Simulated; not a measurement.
# VBr3F3, a composed functional: a self-consistent calculation at fixed positions

Program: an electronic-structure code (development build), plane waves with its own PAW datasets. The system is an isolated atom, molecule or cluster in a periodic box.

## Input

Lengths are in Å, energies in eV and positions fractional. Keys for the starting density, mixing and convergence are left out.

```yaml
crystal:
  lattice:
    - [13.572334, 0.0, 0.0]
    - [0.0, 13.168878, 0.0]
    - [0.0, 0.0, 12.358625]
  atoms:
    - { symbol: V, position: [0.472081347, 0.503329484, 0.504313745] }
    - { symbol: Br, position: [0.50968011, 0.660398179, 0.638133271] }
    - { symbol: Br, position: [0.670493303, 0.492083495, 0.445477242] }
    - { symbol: Br, position: [0.428386626, 0.339601821, 0.361866729] }
    - { symbol: F, position: [0.329506697, 0.503350297, 0.544007594] }
    - { symbol: F, position: [0.449905799, 0.603120611, 0.379548277] }
    - { symbol: F, position: [0.490855312, 0.406841638, 0.626018812] }
kpoints:
  mp_grid: { grid: [1, 1, 1], shift: [0.0, 0.0, 0.0] }
magnetization:
  spin_polarized: false
scf:
  occupations: { method: gaussian, width: 0.0902 }
  lower_state_search: "off"
hamiltonian:
  pseudopotentials: { kind: paw }
  xc: { exchange: r2scan, correlation: pbe }
basis:
  ecutwfc: 500
```

## Result

- Free energy: -13721.4153 eV per cell, -1960.2022 eV per atom (its zero depends on the PAW datasets)
- Energy extrapolated to zero smearing: -13721.3765 eV per cell
- Valence electrons: 55
- k-points at the start of the run: 1
- Spin: not polarised

Electrons near each atom are the smooth valence density's integral over a sphere (radii in Å: V 1.40, Br 1.40, F 0.96). The spheres may overlap, only waves up to 11 Å⁻¹ are summed, and the values aren't ionic charges.

| Atom | Electrons |
|---|---|
| V 1 | 11.68 |
| Br 2 | 5.86 |
| Br 3 | 5.85 |
| Br 4 | 5.83 |
| F 5 | 6.59 |
| F 6 | 6.59 |
| F 7 | 6.60 |

Long-wave Fourier components of the smooth valence density, as its integral over the cell times exp(-iG·r), in electrons:

| h k l | d, Å | Re | Im |
|---|---|---|---|
| 1 0 0 | 13.572 | -45.0 | -7.56 |
| 0 1 0 | 13.169 | -44.5 | 0.44 |
| 0 0 1 | 12.359 | -43.7 | 0.20 |
| 1 1 0 | 9.451 | 34.5 | 5.08 |
| 1 -1 0 | 9.451 | 36.7 | 6.77 |
| 1 0 1 | 9.138 | 35.1 | 5.03 |
| 1 0 -1 | 9.138 | 35.1 | 7.11 |
| 0 1 1 | 9.012 | 34.2 | -0.88 |
| 0 1 -1 | 9.012 | 39.4 | -0.03 |
| 1 1 1 | 7.508 | -27.8 | -3.03 |
| 1 1 -1 | 7.508 | -29.1 | -5.64 |
| 1 -1 1 | 7.508 | -32.6 | -5.14 |
| 1 -1 -1 | 7.508 | -26.0 | -6.34 |
| 2 0 0 | 6.786 | 25.4 | 13.2 |

This state isn't known to be the ground state.
